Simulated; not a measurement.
# CaMnO3, HSE06: a self-consistent calculation at fixed positions

Program: an electronic-structure code (development build), plane waves with its own PAW datasets. The cell is a known structure type with other elements put in, at an estimated volume. It was generated, and needn't be a real material.

## Input

Lengths are in Å, energies in eV and positions fractional. Keys for the starting density, mixing and convergence are left out.

```yaml
crystal:
  lattice:
    - [3.89089049, 0.0, 0.0]
    - [0.0, 3.89089049, 0.0]
    - [0.0, 0.0, 3.89089049]
  atoms:
    - { symbol: Ca, position: [0.0, 0.0, 0.0] }
    - { symbol: Mn, position: [0.5, 0.5, 0.5], spin: 4.5 }
    - { symbol: O, position: [0.0, 0.5, 0.5] }
    - { symbol: O, position: [0.5, 0.0, 0.5] }
    - { symbol: O, position: [0.5, 0.5, 0.0] }
kpoints:
  mp_grid: { grid: [3, 3, 3], shift: [0, 0, 0] }
magnetization:
  spin_polarized: true
scf:
  occupations: { method: fermi_dirac }
hamiltonian:
  pseudopotentials: { kind: paw }
  xc: hse06
basis:
  ecutwfc: 420
```

## Result

The hybrid ran on the mesh above. Its free energy and density were then corrected to a 5×5×5 mesh, by adding the change that a PBE run showed between the two meshes.

- Free energy: -7420.2761 eV per cell, -1484.0552 eV per atom (its zero depends on the PAW datasets)
- Valence electrons: 43
- Spin: collinear
- Total spin moment of the cell: about 3.2 μB

Electrons near each atom are the smooth valence density's integral over a sphere (radii in Å: Ca 1.40, Mn 1.40, O 0.95). The spheres may overlap, only waves up to 11 Å⁻¹ are summed, and the values aren't ionic charges. The spin moments are the program's own, from other spheres that don't overlap.

| Atom | Electrons | Spin moment, μB |
|---|---|---|
| Ca 1 | 8.28 | 0.00 |
| Mn 2 | 15.26 | 2.77 |
| O 3 | 5.69 | 0.09 |
| O 4 | 5.69 | 0.07 |
| O 5 | 5.69 | 0.09 |

Long-wave Fourier components of the smooth valence density, as its integral over the cell times exp(-iG·r), in electrons:

| h k l | d, Å | Re | Im |
|---|---|---|---|
| 0 0 1 | 3.891 | -9.94 | 0.00 |
| 0 1 0 | 3.891 | -9.93 | 0.00 |
| 1 0 0 | 3.891 | -9.94 | 0.00 |
| 0 1 1 | 2.751 | 10.5 | 0.00 |
| 0 1 -1 | 2.751 | 10.5 | 0.00 |
| 1 0 1 | 2.751 | 10.5 | 0.00 |
| 1 0 -1 | 2.751 | 10.5 | 0.00 |
| 1 1 0 | 2.751 | 10.5 | 0.00 |
| 1 -1 0 | 2.751 | 10.5 | 0.00 |
| 1 1 1 | 2.246 | 6.45 | 0.00 |
| 1 1 -1 | 2.246 | 6.45 | 0.00 |
| 1 -1 1 | 2.246 | 6.45 | 0.00 |
| 1 -1 -1 | 2.246 | 6.45 | 0.00 |
| 0 0 2 | 1.945 | 19.3 | 0.00 |

This state isn't known to be the ground state.
